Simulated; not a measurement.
# Ti4As4Te3, a composed functional: a self-consistent calculation at fixed positions

Program: an electronic-structure code (development build), plane waves with its own PAW datasets. The cell is a crystal's, with a point defect. It was generated, and needn't be a real material.

## Input

Lengths are in Å, energies in eV and positions fractional. Keys for the starting density, mixing and convergence are left out.

```yaml
crystal:
  lattice:
    - [-0.05375, 4.992013, -0.048585]
    - [7.406811, -0.073174, -0.346936]
    - [2.135399, 2.536923, -6.700482]
  atoms:
    - { symbol: Ti, position: [0.152476, 0.270574, 0.766389] }
    - { symbol: Ti, position: [0.097115, 0.800453, 0.82616] }
    - { symbol: Ti, position: [0.855929, 0.185716, 0.210464] }
    - { symbol: Ti, position: [0.872832, 0.690163, 0.252912] }
    - { symbol: As, position: [0.302969, 0.01752, 0.013903] }
    - { symbol: As, position: [0.206191, 0.496635, 0.992382] }
    - { symbol: As, position: [0.740608, 0.01617, 0.98798] }
    - { symbol: As, position: [0.781021, 0.521264, 0.943722] }
    - { symbol: Te, position: [0.295711, 0.660016, 0.395845] }
    - { symbol: Te, position: [0.676789, 0.362622, 0.601946] }
    - { symbol: Te, position: [0.689002, 0.839799, 0.615829] }
kpoints:
  mp_grid: { grid: [4, 3, 3], shift: [0.5, 0.5, 0.5] }
magnetization:
  spin_polarized: false
scf:
  occupations: { method: fermi_dirac }
  lower_state_search: "off"
hamiltonian:
  pseudopotentials: { kind: paw }
  xc:
    exchange: { pbe: { weight: 1.0, kappa: 0.561, mu: 0.2526 } }
    correlation: { pbe: { weight: 1.0, beta: 0.0724 } }
basis:
  ecutwfc: 420
```

## Result

- Free energy: -50469.5409 eV per cell, -4588.1401 eV per atom (its zero depends on the PAW datasets)
- Energy extrapolated to zero smearing: -50469.4014 eV per cell
- Valence electrons: 156
- k-points at the start of the run: 18
- Spin: not polarised

Electrons near each atom are the smooth valence density's integral over a sphere (radii in Å: Ti 1.40, As 1.40, Te 1.40). The spheres may overlap, only waves up to 11 Å⁻¹ are summed, and the values aren't ionic charges.

| Atom | Electrons |
|---|---|
| Ti 1 | 11.11 |
| Ti 2 | 11.20 |
| Ti 3 | 10.73 |
| Ti 4 | 10.91 |
| As 5 | 14.46 |
| As 6 | 14.41 |
| As 7 | 14.58 |
| As 8 | 14.38 |
| Te 9 | 14.21 |
| Te 10 | 14.26 |
| Te 11 | 14.15 |

Long-wave Fourier components of the smooth valence density, as its integral over the cell times exp(-iG·r), in electrons:

| h k l | d, Å | Re | Im |
|---|---|---|---|
| 0 1 0 | 6.938 | -7.10 | 11.6 |
| 0 0 1 | 6.567 | 29.0 | 13.5 |
| 0 1 1 | 5.925 | 17.5 | -9.88 |
| 1 0 1 | 4.697 | 16.4 | -12.6 |
| 1 0 0 | 4.634 | 13.0 | 12.7 |
| 1 -1 0 | 4.149 | -10.3 | 4.61 |
| 0 1 -1 | 4.102 | 3.25 | -8.54 |
| 1 1 1 | 4.087 | -12.0 | -8.85 |
| 1 -1 1 | 3.718 | 2.87 | 4.37 |
| 0 2 1 | 3.643 | 10.5 | -13.7 |
| 1 1 0 | 3.614 | -1.27 | 5.74 |
| 0 1 2 | 3.480 | -17.7 | -10.6 |
| 0 2 0 | 3.469 | 6.47 | -1.08 |
| 1 1 2 | 3.342 | -6.85 | 11.5 |

This state isn't known to be the ground state.
